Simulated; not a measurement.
# H2O2NiC2, r2SCAN +U: a self-consistent calculation at fixed positions

Program: an electronic-structure code (development build), plane waves with its own PAW datasets. The cell is a known structure type with other elements put in, at an estimated volume. It was generated, and needn't be a real material.

## Input

Lengths are in Å, energies in eV and positions fractional. Keys for the starting density, mixing and convergence are left out.

```yaml
crystal:
  lattice:
    - [2.64508013, 0.0, 0.0]
    - [-1.32254057, 2.29071046, 0.0]
    - [0.0, 0.0, 28.11584149]
  atoms:
    - { symbol: H, position: [0.66667, 0.33333, 0.38533] }
    - { symbol: O, position: [0.66667, 0.33333, 0.41826] }
    - { symbol: Ni, position: [0.0, 0.0, 0.45852] }
    - { symbol: O, position: [0.33333, 0.66667, 0.49822] }
    - { symbol: H, position: [0.33333, 0.66667, 0.53125] }
    - { symbol: C, position: [0.33333, 0.66667, 0.61751] }
    - { symbol: C, position: [0.66667, 0.33333, 0.6175] }
kpoints:
  mp_grid: { grid: [8, 8, 1], shift: [0.0, 0.0, 0.0] }
magnetization:
  spin_polarized: true
scf:
  occupations: { method: gaussian, width: 0.0196 }
hamiltonian:
  pseudopotentials: { kind: paw }
  xc: r2scan
  hubbard:
    projectors: all-electron-ortho-atomic
    sites: [{ species: Ni, l: d, u_eff: 4.02 }]
basis:
  ecutwfc: 500
```

## Result

- Free energy: -7514.6904 eV per cell, -1073.5272 eV per atom (its zero depends on the PAW datasets)
- Energy extrapolated to zero smearing: -7514.6900 eV per cell
- Valence electrons: 40
- k-points at the start of the run: 10
- Spin: collinear
- Total spin moment of the cell: about 1.9 μB

Electrons near each atom are the smooth valence density's integral over a sphere (radii in Å: H 0.66, O 0.95, Ni 1.38, C 1.06). The spheres may overlap, only waves up to 11 Å⁻¹ are summed, and the values aren't ionic charges. The spin moments are the program's own, from other spheres that don't overlap.

| Atom | Electrons | Spin moment, μB |
|---|---|---|
| H 1 | 1.17 | 0.00 |
| O 2 | 6.08 | 0.05 |
| Ni 3 | 19.06 | 1.63 |
| O 4 | 6.08 | 0.05 |
| H 5 | 1.16 | 0.00 |
| C 6 | 4.28 | -0.01 |
| C 7 | 4.27 | -0.01 |

Eigenvalues of the Hubbard occupation matrices (spin up; spin down):

- Ni 3 3d: 0.98 0.98 0.99 1.00 1.00; 0.17 0.17 0.99 0.99 0.99

Long-wave Fourier components of the smooth valence density, as its integral over the cell times exp(-iG·r), in electrons:

| h k l | d, Å | Re | Im |
|---|---|---|---|
| 0 0 1 | 28.116 | -36.1 | -2.72 |
| 0 0 2 | 14.058 | 26.1 | 6.88 |
| 0 0 3 | 9.372 | -14.1 | -12.6 |
| 0 0 4 | 7.029 | 4.35 | 18.3 |
| 0 0 5 | 5.623 | 0.82 | -21.6 |
| 0 0 6 | 4.686 | -1.67 | 21.0 |
| 0 0 7 | 4.016 | 0.40 | -16.5 |
| 0 0 8 | 3.514 | 0.48 | 9.79 |
| 0 0 9 | 3.124 | 0.42 | -3.45 |
| 0 0 10 | 2.812 | -2.91 | -0.65 |
| 0 0 11 | 2.556 | 5.74 | 2.01 |
| 0 0 12 | 2.343 | -7.56 | -1.49 |
| 1 0 0 | 2.291 | 6.01 | 0.00 |
| 0 1 0 | 2.291 | 6.01 | 0.00 |

This state isn't known to be the ground state.
